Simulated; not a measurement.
# Pd9Tm4, r2SCAN: a self-consistent calculation at fixed positions

Program: an electronic-structure code (development build), plane waves with its own PAW datasets. The system is an isolated atom, molecule or cluster in a periodic box.

## Input

Lengths are in Å, energies in eV and positions fractional. Keys for the starting density, mixing and convergence are left out.

```yaml
crystal:
  lattice:
    - [13.013209, 0.0, 0.0]
    - [0.0, 13.013209, 0.0]
    - [0.0, 0.0, 13.013209]
  atoms:
    - { symbol: Pd, position: [0.352266899, 0.352266899, 0.5] }
    - { symbol: Pd, position: [0.352266899, 0.5, 0.352266899] }
    - { symbol: Pd, position: [0.352266899, 0.5, 0.647733101] }
    - { symbol: Pd, position: [0.352266899, 0.647733101, 0.5] }
    - { symbol: Pd, position: [0.5, 0.5, 0.5] }
    - { symbol: Pd, position: [0.647733101, 0.352266899, 0.5] }
    - { symbol: Pd, position: [0.647733101, 0.5, 0.352266899] }
    - { symbol: Tm, position: [0.5, 0.352266899, 0.352266899] }
    - { symbol: Pd, position: [0.647733101, 0.5, 0.647733101] }
    - { symbol: Tm, position: [0.5, 0.352266899, 0.647733101] }
    - { symbol: Pd, position: [0.647733101, 0.647733101, 0.5] }
    - { symbol: Tm, position: [0.5, 0.647733101, 0.352266899] }
    - { symbol: Tm, position: [0.5, 0.647733101, 0.647733101] }
kpoints:
  mp_grid: { grid: [1, 1, 1], shift: [0.0, 0.0, 0.0] }
magnetization:
  spin_polarized: false
scf:
  occupations: { method: fermi_dirac }
hamiltonian:
  pseudopotentials: { kind: paw }
  xc: r2scan
basis:
  ecutwfc: 500
```

## Result

- Free energy: -114551.6003 eV per cell, -8811.6616 eV per atom (its zero depends on the PAW datasets)
- Energy extrapolated to zero smearing: -114550.8415 eV per cell
- Valence electrons: 254
- k-points at the start of the run: 1 (the crystal's symmetry wasn't imposed)
- Spin: not polarised

Electrons near each atom are the smooth valence density's integral over a sphere (radii in Å: Pd 1.40, Tm 1.40). The spheres may overlap, only waves up to 11 Å⁻¹ are summed, and the values aren't ionic charges.

| Atom | Electrons |
|---|---|
| Pd 1 | 17.31 |
| Pd 2 | 17.31 |
| Pd 3 | 17.31 |
| Pd 4 | 17.31 |
| Pd 5 | 17.64 |
| Pd 6 | 17.31 |
| Pd 7 | 17.31 |
| Tm 8 | 21.03 |
| Pd 9 | 17.31 |
| Tm 10 | 21.03 |
| Pd 11 | 17.31 |
| Tm 12 | 21.03 |
| Tm 13 | 21.03 |

Long-wave Fourier components of the smooth valence density, as its integral over the cell times exp(-iG·r), in electrons:

| h k l | d, Å | Re | Im |
|---|---|---|---|
| 0 0 1 | 13.013 | -184 | 0.00 |
| 0 1 0 | 13.013 | -184 | 0.00 |
| 1 0 0 | 13.013 | -191 | 0.00 |
| 0 1 1 | 9.202 | 131 | 0.00 |
| 0 1 -1 | 9.202 | 131 | 0.00 |
| 1 0 1 | 9.202 | 135 | 0.00 |
| 1 0 -1 | 9.202 | 135 | 0.00 |
| 1 1 0 | 9.202 | 135 | 0.00 |
| 1 -1 0 | 9.202 | 135 | 0.00 |
| 1 1 1 | 7.513 | -95.6 | 0.00 |
| 1 1 -1 | 7.513 | -95.6 | 0.00 |
| 1 -1 1 | 7.513 | -95.6 | 0.00 |
| 1 -1 -1 | 7.513 | -95.6 | 0.00 |
| 0 0 2 | 6.507 | 40.7 | 0.00 |

This state isn't known to be the ground state.
